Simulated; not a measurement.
# CoSb, PBE with spin-orbit coupling: a self-consistent calculation at fixed positions

Program: an electronic-structure code (development build), plane waves with its own PAW datasets. The cell is a known structure type with other elements put in, at an estimated volume. It was generated, and needn't be a real material.

## Input

Lengths are in Å, energies in eV and positions fractional. Keys for the starting density, mixing and convergence are left out.

```yaml
crystal:
  lattice:
    - [3.375481, 0.0, 0.0]
    - [0.0, 3.375481, 0.0]
    - [0.0, 0.0, 3.375481]
  atoms:
    - { symbol: Co, position: [0.5, 0.5, 0.5] }
    - { symbol: Sb, position: [0.0, 0.0, 0.0] }
kpoints:
  mp_grid: { grid: [5, 5, 5], shift: [0.5, 0.5, 0.5] }
magnetization:
  noncollinear: true
  spin_orbit: true
scf:
  occupations: { method: fermi_dirac, width: 0.0151 }
hamiltonian:
  pseudopotentials: { kind: paw_fr }
  xc: pbe
basis:
  ecutwfc: 420
```

## Result

- Free energy: -11612.3103 eV per cell, -5806.1551 eV per atom (its zero depends on the PAW datasets)
- Energy extrapolated to zero smearing: -11612.3073 eV per cell
- Valence electrons: 32
- k-points at the start of the run: 10
- Spin: spinor wavefunctions, with every site's spin moment under 0.01 μB

Electrons near each atom are the smooth valence density's integral over a sphere (radii in Å: Co 1.39, Sb 1.40). The spheres may overlap, only waves up to 11 Å⁻¹ are summed, and the values aren't ionic charges.

| Atom | Electrons |
|---|---|
| Co 1 | 16.26 |
| Sb 2 | 13.01 |

Long-wave Fourier components of the smooth valence density, as the integral over the cell of the density times exp(-iG·r), in electrons:

| h k l | d, Å | Re | Im |
|---|---|---|---|
| 0 0 1 | 3.376 | -3.66 | 0.00 |
| 0 1 0 | 3.376 | -3.66 | 0.00 |
| 1 0 0 | 3.376 | -3.66 | 0.00 |
| 0 1 1 | 2.387 | 18.1 | 0.00 |
| 0 1 -1 | 2.387 | 18.1 | 0.00 |
| 1 0 1 | 2.387 | 18.1 | 0.00 |
| 1 0 -1 | 2.387 | 18.1 | 0.00 |
| 1 1 0 | 2.387 | 18.1 | 0.00 |
| 1 -1 0 | 2.387 | 18.1 | 0.00 |
| 1 1 1 | 1.949 | -3.69 | 0.00 |
| 1 1 -1 | 1.949 | -3.69 | 0.00 |
| 1 -1 1 | 1.949 | -3.69 | 0.00 |
| 1 -1 -1 | 1.949 | -3.69 | 0.00 |
| 0 0 2 | 1.688 | 12.9 | 0.00 |

A later search on this cell and these settings reached a state 86 meV per atom lower, so the state above isn't the ground state.
